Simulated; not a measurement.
# Ba2CaOsO6, a composed functional: a self-consistent calculation at fixed positions

Program: an electronic-structure code (development build), plane waves with its own PAW datasets. The cell is strained, with displaced atoms. It was generated, and needn't be a real material.

## Input

Lengths are in Å, energies in eV and positions fractional. Keys for the starting density, mixing and convergence are left out.

```yaml
crystal:
  lattice:
    - [0.086468, 4.270739, 4.089047]
    - [4.177034, 0.00472, 4.170794]
    - [4.222627, 4.398079, -0.040873]
  atoms:
    - { symbol: Ba, position: [0.240602, 0.254533, 0.26006] }
    - { symbol: Ba, position: [0.759153, 0.756039, 0.737084] }
    - { symbol: Ca, position: [0.49488, 0.485391, 0.499772] }
    - { symbol: Os, position: [0.978754, 0.01551, 0.997661] }
    - { symbol: O, position: [0.763542, 0.232572, 0.227468] }
    - { symbol: O, position: [0.244969, 0.769193, 0.234534] }
    - { symbol: O, position: [0.250093, 0.779929, 0.763383] }
    - { symbol: O, position: [0.757722, 0.254626, 0.74357] }
    - { symbol: O, position: [0.240007, 0.221147, 0.785564] }
    - { symbol: O, position: [0.73501, 0.777546, 0.234429] }
kpoints:
  mp_grid: { grid: [4, 4, 4], shift: [0.0, 0.0, 0.0] }
magnetization:
  spin_polarized: false
scf:
  occupations: { method: fermi_dirac, width: 0.0195 }
  lower_state_search: "off"
hamiltonian:
  pseudopotentials: { kind: paw }
  xc:
    exchange: { pbe: { weight: 1.0, kappa: 0.83, mu: 0.2184 } }
    correlation: pbe
basis:
  ecutwfc: 420
```

## Result

- Free energy: -28510.2409 eV per cell, -2851.0241 eV per atom (its zero depends on the PAW datasets)
- Energy extrapolated to zero smearing: -28510.2354 eV per cell
- Valence electrons: 82
- k-points at the start of the run: 36
- Spin: not polarised

Electrons near each atom are the smooth valence density's integral over a sphere (radii in Å: Ba 1.40, Ca 1.40, Os 1.40, O 0.95). The spheres may overlap, only waves up to 11 Å⁻¹ are summed, and the values aren't ionic charges.

| Atom | Electrons |
|---|---|
| Ba 1 | 7.35 |
| Ba 2 | 7.35 |
| Ca 3 | 8.95 |
| Os 4 | 15.34 |
| O 5 | 5.73 |
| O 6 | 5.59 |
| O 7 | 5.64 |
| O 8 | 5.62 |
| O 9 | 5.69 |
| O 10 | 5.64 |

Long-wave Fourier components of the smooth valence density, as its integral over the cell times exp(-iG·r), in electrons:

| h k l | d, Å | Re | Im |
|---|---|---|---|
| 0 0 1 | 4.941 | 7.06 | 0.10 |
| 1 1 1 | 4.881 | 7.44 | -0.47 |
| 0 1 0 | 4.874 | 8.74 | -1.91 |
| 1 0 0 | 4.749 | 5.89 | 1.27 |
| 1 0 1 | 4.329 | 17.8 | 1.22 |
| 0 1 1 | 4.155 | 18.5 | -0.59 |
| 1 1 0 | 4.149 | 18.1 | -0.95 |
| 1 1 2 | 3.046 | 12.9 | 0.55 |
| 0 1 -1 | 3.040 | 13.0 | -0.66 |
| 2 1 1 | 2.953 | 11.6 | 0.82 |
| 1 -1 0 | 2.952 | 11.8 | 1.97 |
| 1 2 1 | 2.951 | 12.6 | 0.21 |
| 1 0 -1 | 2.921 | 12.0 | -0.15 |
| 1 0 2 | 2.632 | 6.33 | 0.91 |

This state isn't known to be the ground state.
